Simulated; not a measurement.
# NMn3, a composed functional: a self-consistent calculation at fixed positions

Program: an electronic-structure code (development build), plane waves with its own PAW datasets. The cell is a known structure type with other elements put in, at an estimated volume. It was generated, and needn't be a real material.

## Input

Lengths are in Å, energies in eV and positions fractional. Keys for the starting density, mixing and convergence are left out.

```yaml
crystal:
  lattice:
    - [3.799672, 0.0, 0.0]
    - [0.0, 3.799672, 0.0]
    - [0.0, 0.0, 3.799672]
  atoms:
    - { symbol: "N", position: [0.0, 0.0, 0.0] }
    - { symbol: Mn, position: [0.5, 0.0, 0.0], spin: 4.5 }
    - { symbol: Mn, position: [0.0, 0.5, 0.0], spin: 4.5 }
    - { symbol: Mn, position: [0.0, 0.0, 0.5], spin: -4.5 }
kpoints:
  mp_grid: { grid: [5, 5, 5], shift: [0, 0, 0] }
magnetization:
  spin_polarized: true
scf:
  occupations: { method: fermi_dirac }
hamiltonian:
  pseudopotentials: { kind: paw }
  xc: { exchange: pbe, correlation: pbe, exx: { coeff: 0.225 } }
basis:
  ecutwfc: 420
```

## Result

- Free energy: -12077.5708 eV per cell, -3019.3927 eV per atom (its zero depends on the PAW datasets)
- Energy extrapolated to zero smearing: -12077.5607 eV per cell
- Valence electrons: 50
- k-points at the start of the run: 18
- Spin: collinear
- Total spin moment of the cell: about 3.4 μB

Electrons near each atom are the smooth valence density's integral over a sphere (radii in Å: N 1.02, Mn 1.40). The spheres may overlap, only waves up to 11 Å⁻¹ are summed, and the values aren't ionic charges. The spin moments are the program's own, from other spheres that don't overlap.

| Atom | Electrons | Spin moment, μB |
|---|---|---|
| N 1 | 5.44 | -0.02 |
| Mn 2 | 14.95 | 3.25 |
| Mn 3 | 14.95 | 3.25 |
| Mn 4 | 14.92 | -3.34 |

Long-wave Fourier components of the smooth valence density, as its integral over the cell times exp(-iG·r), in electrons:

| h k l | d, Å | Re | Im |
|---|---|---|---|
| 0 0 1 | 3.800 | 15.6 | 0.00 |
| 0 1 0 | 3.800 | 15.5 | 0.00 |
| 1 0 0 | 3.800 | 15.5 | 0.00 |
| 0 1 1 | 2.687 | -6.48 | 0.00 |
| 0 1 -1 | 2.687 | -6.48 | 0.00 |
| 1 0 1 | 2.687 | -6.48 | 0.00 |
| 1 0 -1 | 2.687 | -6.48 | 0.00 |
| 1 1 0 | 2.687 | -6.47 | 0.00 |
| 1 -1 0 | 2.687 | -6.47 | 0.00 |
| 1 1 1 | 2.194 | -22.1 | 0.00 |
| 1 1 -1 | 2.194 | -22.1 | 0.00 |
| 1 -1 1 | 2.194 | -22.1 | 0.00 |
| 1 -1 -1 | 2.194 | -22.1 | 0.00 |
| 0 0 2 | 1.900 | 23.4 | 0.00 |

This state isn't known to be the ground state.
